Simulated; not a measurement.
# TaCuBi2, PBE: a self-consistent calculation at fixed positions

Program: an electronic-structure code (development build), plane waves with its own PAW datasets. The cell is a known structure type with other elements put in, at an estimated volume. It was generated, and needn't be a real material.

## Input

Lengths are in Å, energies in eV and positions fractional. Keys for the starting density, mixing and convergence are left out.

```yaml
crystal:
  lattice:
    - [3.988929, 0.0, 0.0]
    - [-1.994465, 3.454519, 0.0]
    - [0.0, -2.303009, 7.3936]
  atoms:
    - { symbol: Ta, position: [0.5, 0.0, 0.5] }
    - { symbol: Cu, position: [0.0, 0.0, 0.0] }
    - { symbol: Bi, position: [0.119, 0.238, 0.357] }
    - { symbol: Bi, position: [0.881, 0.762, 0.643] }
kpoints:
  mp_grid: { grid: [5, 6, 3], shift: [0.5, 0.5, 0.5] }
magnetization:
  spin_polarized: false
scf:
  occupations: { method: fermi_dirac }
  lower_state_search: "off"
hamiltonian:
  pseudopotentials: { kind: paw }
  xc: pbe
basis:
  ecutwfc: 420
```

## Result

- Free energy: -41342.2178 eV per cell, -10335.5544 eV per atom (its zero depends on the PAW datasets)
- Energy extrapolated to zero smearing: -41342.1500 eV per cell
- Valence electrons: 62
- k-points at the start of the run: 45
- Spin: not polarised

Electrons near each atom are the smooth valence density's integral over a sphere (radii in Å: Ta 1.40, Cu 1.40, Bi 1.40). The spheres may overlap, only waves up to 11 Å⁻¹ are summed, and the values aren't ionic charges.

| Atom | Electrons |
|---|---|
| Ta 1 | 12.07 |
| Cu 2 | 18.15 |
| Bi 3 | 13.44 |
| Bi 4 | 13.44 |

Long-wave Fourier components of the smooth valence density, as its integral over the cell times exp(-iG·r), in electrons:

| h k l | d, Å | Re | Im |
|---|---|---|---|
| 0 0 1 | 7.394 | -9.89 | 0.00 |
| 0 0 2 | 3.697 | 19.6 | 0.00 |
| 0 1 -1 | 3.413 | 20.9 | 0.00 |
| 1 0 0 | 3.413 | 20.8 | 0.00 |
| 1 -1 0 | 3.413 | 20.9 | 0.00 |
| 0 1 0 | 3.298 | 23.8 | 0.00 |
| 1 0 -1 | 3.298 | 23.8 | 0.00 |
| 1 -1 1 | 3.298 | 23.8 | 0.00 |
| 0 1 -2 | 2.932 | 5.66 | 0.00 |
| 1 0 1 | 2.932 | 5.65 | 0.00 |
| 1 -1 -1 | 2.932 | 5.65 | 0.00 |
| 0 1 1 | 2.726 | -3.66 | 0.00 |
| 1 0 -2 | 2.726 | -3.64 | 0.00 |
| 1 -1 2 | 2.726 | -3.64 | 0.00 |

This state isn't known to be the ground state.
